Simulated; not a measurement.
# Te6Ta3, PBE: a self-consistent calculation at fixed positions

Program: an electronic-structure code (development build), plane waves with its own PAW datasets. The cell is disordered. It was generated, and needn't be a real material.

## Input

Lengths are in Å, energies in eV and positions fractional. Keys for the starting density, mixing and convergence are left out.

```yaml
crystal:
  lattice:
    - [6.078719, 1.781515, -0.104452]
    - [0.232435, 6.115089, 1.231871]
    - [-1.465197, 1.569266, 7.014147]
  atoms:
    - { symbol: Te, position: [0.883501, 0.516585, 0.589616] }
    - { symbol: Te, position: [0.355488, 0.38452, 0.810586] }
    - { symbol: Ta, position: [0.756463, 0.88556, 0.143187] }
    - { symbol: Ta, position: [0.004461, 0.279035, 0.049555] }
    - { symbol: Te, position: [0.423966, 0.918154, 0.397034] }
    - { symbol: Te, position: [0.146146, 0.905511, 0.860987] }
    - { symbol: Ta, position: [0.777053, 0.168335, 0.429664] }
    - { symbol: Te, position: [0.656359, 0.811966, 0.779736] }
    - { symbol: Te, position: [0.283441, 0.564245, 0.314815] }
kpoints:
  mp_grid: { grid: [3, 4, 3], shift: [0.0, 0.0, 0.0] }
magnetization:
  spin_polarized: false
scf:
  occupations: { method: fermi_dirac, width: 0.1446 }
  lower_state_search: "off"
hamiltonian:
  pseudopotentials: { kind: paw }
  xc: pbe
basis:
  ecutwfc: 420
```

## Result

- Free energy: -71669.6778 eV per cell, -7963.2975 eV per atom (its zero depends on the PAW datasets)
- Energy extrapolated to zero smearing: -71669.3690 eV per cell
- Valence electrons: 135
- k-points at the start of the run: 19
- Spin: not polarised

Electrons near each atom are the smooth valence density's integral over a sphere (radii in Å: Te 1.40, Ta 1.40). The spheres may overlap, only waves up to 11 Å⁻¹ are summed, and the values aren't ionic charges.

| Atom | Electrons |
|---|---|
| Te 1 | 14.21 |
| Te 2 | 14.06 |
| Ta 3 | 10.85 |
| Ta 4 | 10.84 |
| Te 5 | 14.24 |
| Te 6 | 14.03 |
| Ta 7 | 10.80 |
| Te 8 | 14.23 |
| Te 9 | 14.08 |

Long-wave Fourier components of the smooth valence density, as the integral over the cell of the density times exp(-iG·r), in electrons:

| h k l | d, Å | Re | Im |
|---|---|---|---|
| 0 0 1 | 6.429 | -4.30 | 6.93 |
| 1 0 0 | 5.739 | 0.33 | 0.02 |
| 0 1 1 | 5.513 | 6.33 | -8.34 |
| 0 1 0 | 5.262 | 3.11 | 11.5 |
| 1 0 -1 | 5.130 | 12.1 | -10.8 |
| 1 1 0 | 5.007 | -10.1 | -0.21 |
| 1 1 1 | 4.334 | 7.56 | -4.91 |
| 1 0 1 | 3.750 | 7.70 | -5.63 |
| 1 -1 -1 | 3.694 | 8.00 | -15.6 |
| 1 1 -1 | 3.654 | -1.56 | 13.5 |
| 0 1 2 | 3.579 | -0.98 | -3.50 |
| 0 1 -1 | 3.377 | 10.0 | 2.72 |
| 1 -1 0 | 3.278 | -4.26 | 19.7 |
| 1 0 -2 | 3.261 | -12.1 | 30.9 |

This state isn't known to be the ground state.
